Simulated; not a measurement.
# NdCo5, a composed functional: a self-consistent calculation at fixed positions

Program: an electronic-structure code (development build), plane waves with its own PAW datasets. The cell is a known structure type with other elements put in, at an estimated volume. It was generated, and needn't be a real material.

## Input

Lengths are in Å, energies in eV and positions fractional. Keys for the starting density, mixing and convergence are left out.

```yaml
crystal:
  lattice:
    - [2.480125, 4.295701, 0.0]
    - [-2.480125, 4.295701, 0.0]
    - [0.0, 0.0, 4.182014]
  atoms:
    - { symbol: Nd, position: [0.0, 0.0, 0.0] }
    - { symbol: Co, position: [0.3333, 0.3334, 0.0] }
    - { symbol: Co, position: [0.6666, 0.6667, 0.0] }
    - { symbol: Co, position: [0.5, 0.5, 0.5] }
    - { symbol: Co, position: [0.5, 0.0, 0.5] }
    - { symbol: Co, position: [0.0, 0.5, 0.5] }
kpoints:
  mp_grid: { grid: [4, 4, 4], shift: [0.0, 0.0, 0.0] }
magnetization:
  spin_polarized: false
scf:
  occupations: { method: fermi_dirac }
  lower_state_search: standard
hamiltonian:
  pseudopotentials: { kind: paw }
  xc: { exchange: r2scan, correlation: pbesol }
basis:
  ecutwfc: 500
```

## Result

- Free energy: -33029.2450 eV per cell, -5504.8742 eV per atom (its zero depends on the PAW datasets)
- Energy extrapolated to zero smearing: -33028.9580 eV per cell
- Valence electrons: 99
- k-points at the start of the run: 36 (the crystal's symmetry wasn't imposed)
- Spin: not polarised

Electrons near each atom are the smooth valence density's integral over a sphere (radii in Å: Nd 1.40, Co 1.39). The spheres may overlap, only waves up to 11 Å⁻¹ are summed, and the values aren't ionic charges.

| Atom | Electrons |
|---|---|
| Nd 1 | 11.56 |
| Co 2 | 16.77 |
| Co 3 | 16.77 |
| Co 4 | 16.85 |
| Co 5 | 16.86 |
| Co 6 | 16.86 |

Long-wave Fourier components of the smooth valence density, as its integral over the cell times exp(-iG·r), in electrons:

| h k l | d, Å | Re | Im |
|---|---|---|---|
| 0 1 0 | 4.296 | -19.8 | 0.00 |
| 1 0 0 | 4.296 | -19.8 | 0.00 |
| 1 1 0 | 4.296 | -19.8 | 0.00 |
| 0 0 1 | 4.182 | -5.27 | 0.00 |
| 0 1 1 | 2.997 | 6.48 | 0.00 |
| 0 1 -1 | 2.997 | 6.48 | 0.00 |
| 1 0 1 | 2.997 | 6.48 | 0.00 |
| 1 0 -1 | 2.997 | 6.48 | 0.00 |
| 1 1 1 | 2.997 | 6.48 | 0.00 |
| 1 1 -1 | 2.997 | 6.49 | 0.00 |
| 1 -1 0 | 2.480 | 16.1 | 0.01 |
| 1 2 0 | 2.480 | 16.1 | -0.01 |
| 2 1 0 | 2.480 | 16.1 | 0.01 |
| 0 2 0 | 2.148 | 23.9 | 0.01 |

This state isn't known to be the ground state.
